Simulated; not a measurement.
# Ir, r2SCAN: a self-consistent calculation at fixed positions

Program: an electronic-structure code (development build), plane waves with its own PAW datasets. The system is an isolated atom, molecule or cluster in a periodic box.

## Input

Lengths are in Å, energies in eV and positions fractional. Keys for the starting density, mixing and convergence are left out.

```yaml
crystal:
  lattice:
    - [8.189379, 0.0, 0.0]
    - [0.0, 8.189379, 0.0]
    - [0.0, 0.0, 8.189379]
  atoms:
    - { symbol: Ir, position: [0.5, 0.5, 0.5], spin: 3.0 }
kpoints:
  mp_grid: { grid: [1, 1, 1], shift: [0.0, 0.0, 0.0] }
magnetization:
  spin_polarized: true
scf:
  occupations: { method: fermi_dirac }
hamiltonian:
  pseudopotentials: { kind: paw }
  xc: r2scan
basis:
  ecutwfc: 500
```

## Result

- Free energy: -11941.6222 eV per cell, -11941.6222 eV per atom (its zero depends on the PAW datasets)
- Energy extrapolated to zero smearing: -11941.6160 eV per cell
- Valence electrons: 17
- k-points at the start of the run: 1 (the crystal's symmetry wasn't imposed)
- Spin: collinear
- Total spin moment of the cell: about 3.0 μB

Electrons near each atom are the smooth valence density's integral over a sphere (radii in Å: Ir 1.40). The spheres may overlap, only waves up to 11 Å⁻¹ are summed, and the values aren't ionic charges. The spin moments are the program's own, from other spheres that don't overlap.

| Atom | Electrons | Spin moment, μB |
|---|---|---|
| Ir 1 | 15.25 | 3.00 |

Long-wave Fourier components of the smooth valence density, as its integral over the cell times exp(-iG·r), in electrons:

| h k l | d, Å | Re | Im |
|---|---|---|---|
| 0 0 1 | 8.189 | -15.6 | 0.00 |
| 0 1 0 | 8.189 | -15.6 | 0.00 |
| 1 0 0 | 8.189 | -15.6 | 0.00 |
| 0 1 1 | 5.791 | 14.5 | 0.00 |
| 0 1 -1 | 5.791 | 14.4 | 0.00 |
| 1 0 1 | 5.791 | 14.5 | 0.00 |
| 1 0 -1 | 5.791 | 14.4 | 0.00 |
| 1 1 0 | 5.791 | 14.5 | 0.00 |
| 1 -1 0 | 5.791 | 14.4 | 0.00 |
| 1 1 1 | 4.728 | -13.7 | 0.00 |
| 1 1 -1 | 4.728 | -13.3 | 0.00 |
| 1 -1 1 | 4.728 | -13.3 | 0.00 |
| 1 -1 -1 | 4.728 | -13.3 | 0.00 |
| 0 0 2 | 4.095 | 12.5 | 0.00 |

This state isn't known to be the ground state.
